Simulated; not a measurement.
# Ni6Ce2, PBE +U: a self-consistent calculation at fixed positions

Program: an electronic-structure code (development build), plane waves with its own PAW datasets. The cell is a known structure type with other elements put in, at an estimated volume. It was generated, and needn't be a real material.

## Input

Lengths are in Å, energies in eV and positions fractional. Keys for the starting density, mixing and convergence are left out.

```yaml
crystal:
  lattice:
    - [5.80065281, 0.0, 0.0]
    - [-2.9003264, 5.02351411, 0.0]
    - [0.0, 0.0, 4.7019274]
  atoms:
    - { symbol: Ni, position: [0.829, 0.658, 0.25] }
    - { symbol: Ni, position: [0.171, 0.829, 0.75] }
    - { symbol: Ni, position: [0.342, 0.171, 0.25] }
    - { symbol: Ni, position: [0.171, 0.342, 0.75] }
    - { symbol: Ni, position: [0.829, 0.171, 0.25] }
    - { symbol: Ni, position: [0.658, 0.829, 0.75] }
    - { symbol: Ce, position: [0.3333, 0.6667, 0.25] }
    - { symbol: Ce, position: [0.6666, 0.3333, 0.75] }
kpoints:
  mp_grid: { grid: [4, 4, 4], shift: [0.0, 0.0, 0.0] }
magnetization:
  spin_polarized: true
scf:
  occupations: { method: fermi_dirac }
hamiltonian:
  pseudopotentials: { kind: paw }
  xc: pbe
  hubbard:
    projectors: all-electron-ortho-atomic
    sites:
      - { species: Ce, l: f, u_eff: 2.4 }
      - { species: Ni, l: d, u_eff: 3.09 }
basis:
  ecutwfc: 420
```

## Result

- Free energy: -48179.5608 eV per cell, -6022.4451 eV per atom (its zero depends on the PAW datasets)
- Energy extrapolated to zero smearing: -48179.4651 eV per cell
- Valence electrons: 132
- k-points at the start of the run: 21
- Spin: collinear
- Total spin moment of the cell: about 1.3 μB

Electrons near each atom are the smooth valence density's integral over a sphere (radii in Å: Ni 1.38, Ce 1.40). The spheres may overlap, only waves up to 11 Å⁻¹ are summed, and the values aren't ionic charges. The spin moments are the program's own, from other spheres that don't overlap.

| Atom | Electrons | Spin moment, μB |
|---|---|---|
| Ni 1 | 17.45 | -0.06 |
| Ni 2 | 17.45 | -0.05 |
| Ni 3 | 17.45 | -0.05 |
| Ni 4 | 17.45 | -0.06 |
| Ni 5 | 17.45 | -0.07 |
| Ni 6 | 17.45 | -0.07 |
| Ce 7 | 9.42 | 0.74 |
| Ce 8 | 9.42 | 0.74 |

Long-wave Fourier components of the smooth valence density, as its integral over the cell times exp(-iG·r), in electrons:

| h k l | d, Å | Re | Im |
|---|---|---|---|
| 0 1 0 | 5.024 | 4.91 | 0.00 |
| 1 0 0 | 5.024 | 4.91 | -0.01 |
| 1 -1 0 | 5.024 | 4.91 | -0.01 |
| 0 1 1 | 3.433 | -17.1 | 0.00 |
| 0 1 -1 | 3.433 | 17.1 | 0.00 |
| 1 0 1 | 3.433 | 17.1 | -0.01 |
| 1 0 -1 | 3.433 | -17.1 | 0.01 |
| 1 -1 1 | 3.433 | -17.1 | 0.01 |
| 1 -1 -1 | 3.433 | 17.1 | -0.01 |
| 1 1 0 | 2.900 | -18.1 | 0.01 |
| 1 -2 0 | 2.900 | -18.1 | 0.01 |
| 2 -1 0 | 2.900 | -18.1 | 0.01 |
| 0 2 0 | 2.512 | -40.2 | 0.00 |
| 2 0 0 | 2.512 | -40.2 | -0.02 |

This state isn't known to be the ground state. An open f shell has many self-consistent states, and a run often ends in a higher one.
